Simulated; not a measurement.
# GaF, BLYP: a self-consistent calculation at fixed positions

Program: an electronic-structure code (development build), plane waves with its own PAW datasets. The cell is a known structure type with other elements put in, at an estimated volume. It was generated, and needn't be a real material.

## Input

Lengths are in Å, energies in eV and positions fractional. Keys for the starting density, mixing and convergence are left out.

```yaml
crystal:
  lattice:
    - [0.0, 2.543198, 2.543198]
    - [2.543198, 0.0, 2.543198]
    - [2.543198, 2.543198, 0.0]
  atoms:
    - { symbol: Ga, position: [0.0, 0.0, 0.0] }
    - { symbol: F, position: [0.25, 0.25, 0.25] }
kpoints:
  mp_grid: { grid: [6, 6, 6], shift: [0.0, 0.0, 0.0] }
magnetization:
  spin_polarized: false
scf:
  occupations: { method: methfessel_paxton, width: 0.0736 }
  lower_state_search: "off"
hamiltonian:
  pseudopotentials: { kind: paw }
  xc: blyp
basis:
  ecutwfc: 420
```

## Result

- Free energy: -4603.4216 eV per cell, -2301.7108 eV per atom (its zero depends on the PAW datasets)
- Energy extrapolated to zero smearing: -4603.4216 eV per cell
- Valence electrons: 20
- k-points at the start of the run: 16
- Spin: not polarised

Electrons near each atom are the smooth valence density's integral over a sphere (radii in Å: Ga 1.40, F 0.96). The spheres may overlap, only waves up to 11 Å⁻¹ are summed, and the values aren't ionic charges.

| Atom | Electrons |
|---|---|
| Ga 1 | 11.80 |
| F 2 | 6.72 |

Long-wave Fourier components of the smooth valence density, as its integral over the cell times exp(-iG·r), in electrons:

| h k l | d, Å | Re | Im |
|---|---|---|---|
| 0 0 1 | 2.937 | 8.99 | -5.43 |
| 0 1 0 | 2.937 | 8.99 | -5.43 |
| 1 0 0 | 2.937 | 8.99 | -5.43 |
| 1 1 1 | 2.937 | 8.99 | 5.43 |
| 0 1 1 | 2.543 | 3.33 | 0.00 |
| 1 0 1 | 2.543 | 3.33 | 0.00 |
| 1 1 0 | 2.543 | 3.33 | 0.00 |
| 0 1 -1 | 1.798 | 9.91 | 0.00 |
| 1 0 -1 | 1.798 | 9.91 | 0.00 |
| 1 1 2 | 1.798 | 9.91 | 0.00 |
| 1 -1 0 | 1.798 | 9.91 | 0.00 |
| 1 2 1 | 1.798 | 9.91 | 0.00 |
| 2 1 1 | 1.798 | 9.91 | 0.00 |
| 0 1 2 | 1.534 | 5.50 | 2.76 |

This state isn't known to be the ground state.
